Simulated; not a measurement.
# Se2CeRb, a composed functional: a self-consistent calculation at fixed positions

Program: an electronic-structure code (development build), plane waves with its own PAW datasets. The cell is strained, with displaced atoms. It was generated, and needn't be a real material.

## Input

Lengths are in Å, energies in eV and positions fractional. Keys for the starting density, mixing and convergence are left out.

```yaml
crystal:
  lattice:
    - [2.178101, 3.788961, 0.021628]
    - [-2.138421, 3.766051, -0.006876]
    - [-2.100418, 1.263018, 7.712838]
  atoms:
    - { symbol: Se, position: [0.220322, 0.562445, 0.682758] }
    - { symbol: Se, position: [0.751115, 0.403442, 0.297779] }
    - { symbol: Ce, position: [0.463802, 0.994001, 0.509294] }
    - { symbol: Rb, position: [0.005665, 0.929137, 0.039759] }
kpoints:
  mp_grid: { grid: [5, 5, 3], shift: [0.5, 0.0, 0.5] }
magnetization:
  spin_polarized: false
scf:
  occupations: { method: fermi_dirac }
  lower_state_search: "off"
hamiltonian:
  pseudopotentials: { kind: paw }
  xc:
    exchange: { pbe: { weight: 1.0, kappa: 0.593, mu: 0.244 } }
    correlation: pbe
basis:
  ecutwfc: 420
```

## Result

- Free energy: -20828.2486 eV per cell, -5207.0622 eV per atom (its zero depends on the PAW datasets)
- Energy extrapolated to zero smearing: -20828.0936 eV per cell
- Valence electrons: 53
- k-points at the start of the run: 38
- Spin: not polarised

Electrons near each atom are the smooth valence density's integral over a sphere (radii in Å: Se 1.40, Ce 1.40, Rb 1.40). The spheres may overlap, only waves up to 11 Å⁻¹ are summed, and the values aren't ionic charges.

| Atom | Electrons |
|---|---|
| Se 1 | 15.18 |
| Se 2 | 15.14 |
| Ce 3 | 9.37 |
| Rb 4 | 7.50 |

Long-wave Fourier components of the smooth valence density, as its integral over the cell times exp(-iG·r), in electrons:

| h k l | d, Å | Re | Im |
|---|---|---|---|
| 0 0 1 | 7.724 | -13.2 | -2.00 |
| 0 0 2 | 3.862 | -7.61 | -5.67 |
| 1 1 0 | 3.726 | 8.46 | 2.37 |
| 1 0 0 | 3.724 | 1.64 | -1.36 |
| 0 1 1 | 3.678 | -4.33 | 0.60 |
| 1 1 1 | 3.595 | -12.7 | -4.17 |
| 1 0 -1 | 3.566 | -12.8 | 2.08 |
| 0 1 0 | 3.561 | -10.7 | 0.11 |
| 1 0 1 | 3.176 | 29.5 | 2.68 |
| 1 1 -1 | 3.159 | 24.4 | 6.50 |
| 0 1 2 | 3.123 | 30.7 | 4.41 |
| 1 1 2 | 2.933 | 6.07 | 1.13 |
| 0 1 -1 | 2.920 | 15.0 | 2.90 |
| 1 0 -2 | 2.903 | 12.0 | -0.14 |

This state isn't known to be the ground state.
